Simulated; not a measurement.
# Ir3Mn, a composed functional: a self-consistent calculation at fixed positions

Program: an electronic-structure code (development build), plane waves with its own PAW datasets. The cell is a known structure type with other elements put in, then strained and with its atoms displaced. It was generated, and needn't be a real material.

## Input

Lengths are in Å, energies in eV and positions fractional. Keys for the starting density, mixing and convergence are left out.

```yaml
crystal:
  lattice:
    - [3.663672, 0.001194, -0.001903]
    - [0.001194, 3.664736, 0.000406]
    - [-0.001903, 0.000406, 3.669385]
  atoms:
    - { symbol: Ir, position: [0.008981, 0.484557, 0.524944] }
    - { symbol: Ir, position: [0.493089, 0.001008, 0.480757] }
    - { symbol: Ir, position: [0.484271, 0.49744, 0.004602] }
    - { symbol: Mn, position: [0.043318, 0.016663, 0.005281] }
kpoints:
  mp_grid: { grid: [3, 3, 3], shift: [0, 0, 0] }
magnetization:
  spin_polarized: false
scf:
  occupations: { method: fermi_dirac }
hamiltonian:
  pseudopotentials: { kind: paw }
  xc: { exchange: pbesol, correlation: pbesol, exx: { coeff: 0.07 } }
basis:
  ecutwfc: 420
```

## Result

The hybrid ran on the mesh above. Its free energy and density were then corrected to a 5×5×5 mesh, by adding the change that a PBEsol run showed between the two meshes.

- Free energy: -39298.1504 eV per cell, -9824.5376 eV per atom (its zero depends on the PAW datasets)
- Valence electrons: 66
- k-points at the start of the run: 14
- Spin: not polarised

Electrons near each atom are the smooth valence density's integral over a sphere (radii in Å: Ir 1.40, Mn 1.40). The spheres may overlap, only waves up to 11 Å⁻¹ are summed, and the values aren't ionic charges.

| Atom | Electrons |
|---|---|
| Ir 1 | 16.64 |
| Ir 2 | 16.65 |
| Ir 3 | 16.67 |
| Mn 4 | 15.52 |

Long-wave Fourier components of the smooth valence density, as its integral over the cell times exp(-iG·r), in electrons:

| h k l | d, Å | Re | Im |
|---|---|---|---|
| 0 0 1 | 3.669 | 0.13 | -0.31 |
| 0 1 0 | 3.665 | -0.09 | -2.63 |
| 1 0 0 | 3.664 | -0.46 | -5.48 |
| 1 0 -1 | 2.594 | 0.79 | -4.84 |
| 0 1 1 | 2.593 | 0.93 | -2.67 |
| 0 1 -1 | 2.593 | 0.76 | 2.15 |
| 1 1 0 | 2.592 | 0.27 | -3.18 |
| 1 0 1 | 2.591 | 0.64 | -0.26 |
| 1 -1 0 | 2.590 | 0.92 | 0.00 |
| 1 1 -1 | 2.118 | 25.9 | -1.06 |
| 1 -1 -1 | 2.117 | 26.4 | -0.78 |
| 1 1 1 | 2.116 | 25.7 | -2.34 |
| 1 -1 1 | 2.115 | 26.0 | -2.08 |
| 0 0 2 | 1.835 | 20.6 | -1.05 |

This state isn't known to be the ground state.
